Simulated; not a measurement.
# Sn2Al2Sr3, PBE: a self-consistent calculation at fixed positions

Program: an electronic-structure code (development build), plane waves with its own PAW datasets. The cell is strained, with displaced atoms. It was generated, and needn't be a real material.

## Input

Lengths are in Å, energies in eV and positions fractional. Keys for the starting density, mixing and convergence are left out.

```yaml
crystal:
  lattice:
    - [0.130025, -0.039654, 4.863394]
    - [4.296338, 0.03926, 0.117428]
    - [2.170182, 9.47457, -2.452367]
  atoms:
    - { symbol: Sn, position: [0.339453, 0.616392, 0.712935] }
    - { symbol: Sn, position: [0.629566, 0.342052, 0.295345] }
    - { symbol: Al, position: [0.420867, 0.078596, 0.862121] }
    - { symbol: Al, position: [0.573664, 0.916203, 0.130303] }
    - { symbol: Sr, position: [0.017756, 0.529275, 0.993971] }
    - { symbol: Sr, position: [0.154252, 0.84001, 0.353075] }
    - { symbol: Sr, position: [0.819825, 0.184475, 0.63976] }
kpoints:
  mp_grid: { grid: [4, 4, 2], shift: [0.0, 0.0, 0.0] }
magnetization:
  spin_polarized: false
scf:
  occupations: { method: fermi_dirac, width: 0.0331 }
  lower_state_search: "off"
hamiltonian:
  pseudopotentials: { kind: paw }
  xc: pbe
basis:
  ecutwfc: 420
```

## Result

- Free energy: -23758.5161 eV per cell, -3394.0737 eV per atom (its zero depends on the PAW datasets)
- Energy extrapolated to zero smearing: -23758.5112 eV per cell
- Valence electrons: 64
- k-points at the start of the run: 20
- Spin: not polarised

Electrons near each atom are the smooth valence density's integral over a sphere (radii in Å: Sn 1.40, Al 1.40, Sr 1.40). The spheres may overlap, only waves up to 11 Å⁻¹ are summed, and the values aren't ionic charges.

| Atom | Electrons |
|---|---|
| Sn 1 | 12.54 |
| Sn 2 | 12.48 |
| Al 3 | 2.27 |
| Al 4 | 2.17 |
| Sr 5 | 8.05 |
| Sr 6 | 8.10 |
| Sr 7 | 8.11 |

Long-wave Fourier components of the smooth valence density, as its integral over the cell times exp(-iG·r), in electrons:

| h k l | d, Å | Re | Im |
|---|---|---|---|
| 0 0 1 | 9.433 | -5.46 | 0.34 |
| 1 0 -1 | 4.724 | -4.32 | -2.37 |
| 0 0 2 | 4.716 | -15.8 | 1.37 |
| 1 0 0 | 4.684 | -2.52 | -1.59 |
| 0 1 1 | 4.202 | -10.4 | -0.48 |
| 0 1 0 | 4.167 | -11.3 | -1.03 |
| 1 0 -2 | 3.877 | 11.8 | 1.21 |
| 1 0 1 | 3.812 | 11.8 | -0.39 |
| 0 1 2 | 3.576 | 2.35 | 2.39 |
| 0 1 -1 | 3.514 | 1.07 | 4.90 |
| 1 1 0 | 3.306 | 21.2 | 5.52 |
| 0 0 3 | 3.144 | 24.8 | 0.15 |
| 1 -1 -1 | 3.133 | 20.5 | 1.03 |
| 1 1 1 | 3.123 | -16.4 | -0.03 |

This state isn't known to be the ground state.
